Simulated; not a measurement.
# Sr2F2Hg2S4, PBE: a self-consistent calculation at fixed positions

Program: an electronic-structure code (development build), plane waves with its own PAW datasets. The cell is a known structure type with other elements put in, then strained and with its atoms displaced. It was generated, and needn't be a real material.

## Input

Lengths are in Å, energies in eV and positions fractional. Keys for the starting density, mixing and convergence are left out.

```yaml
crystal:
  lattice:
    - [3.866562, -0.00861, 0.011974]
    - [-0.00861, 3.858926, 0.019723]
    - [0.040553, 0.066793, 13.106283]
  atoms:
    - { symbol: Sr, position: [0.239538, 0.250429, 0.098333] }
    - { symbol: Sr, position: [0.711825, 0.74813, 0.886839] }
    - { symbol: F, position: [0.747399, 0.238907, 0.990331] }
    - { symbol: F, position: [0.240427, 0.805473, 0.023711] }
    - { symbol: Hg, position: [0.289487, 0.24773, 0.639154] }
    - { symbol: Hg, position: [0.644676, 0.691558, 0.380372] }
    - { symbol: S, position: [0.272905, 0.265677, 0.394024] }
    - { symbol: S, position: [0.689473, 0.758953, 0.636783] }
    - { symbol: S, position: [0.225801, 0.244216, 0.818971] }
    - { symbol: S, position: [0.795603, 0.708001, 0.183607] }
kpoints:
  mp_grid: { grid: [5, 5, 2], shift: [0.5, 0.0, 0.0] }
magnetization:
  spin_polarized: false
scf:
  occupations: { method: fermi_dirac }
  lower_state_search: "off"
hamiltonian:
  pseudopotentials: { kind: paw }
  xc: pbe
basis:
  ecutwfc: 420
```

## Result

- Free energy: -39945.9085 eV per cell, -3994.5909 eV per atom (its zero depends on the PAW datasets)
- Energy extrapolated to zero smearing: -39945.8061 eV per cell
- Valence electrons: 98
- k-points at the start of the run: 26
- Spin: not polarised

Electrons near each atom are the smooth valence density's integral over a sphere (radii in Å: Sr 1.40, F 0.96, Hg 1.40, S 1.32). The spheres may overlap, only waves up to 11 Å⁻¹ are summed, and the values aren't ionic charges.

| Atom | Electrons |
|---|---|
| Sr 1 | 8.44 |
| Sr 2 | 8.18 |
| F 3 | 6.77 |
| F 4 | 6.81 |
| Hg 5 | 18.63 |
| Hg 6 | 18.67 |
| S 7 | 5.36 |
| S 8 | 5.24 |
| S 9 | 5.43 |
| S 10 | 5.24 |

Long-wave Fourier components of the smooth valence density, as its integral over the cell times exp(-iG·r), in electrons:

| h k l | d, Å | Re | Im |
|---|---|---|---|
| 0 0 1 | 13.106 | -1.47 | 2.48 |
| 0 0 2 | 6.553 | 8.67 | -0.56 |
| 0 0 3 | 4.369 | 27.0 | -8.08 |
| 1 0 0 | 3.866 | -13.8 | -3.14 |
| 0 1 0 | 3.859 | -3.66 | -1.48 |
| 1 0 1 | 3.715 | 22.1 | 1.80 |
| 0 1 1 | 3.712 | 21.7 | 3.72 |
| 1 0 -1 | 3.702 | -1.71 | -0.29 |
| 0 1 -1 | 3.691 | -9.91 | -5.73 |
| 0 1 2 | 3.340 | -20.8 | -4.82 |
| 1 0 2 | 3.339 | -26.3 | -5.16 |
| 1 0 -2 | 3.321 | 24.8 | 7.41 |
| 0 1 -2 | 3.310 | 25.2 | 5.90 |
| 0 0 4 | 3.276 | -30.5 | 5.03 |

This state isn't known to be the ground state.
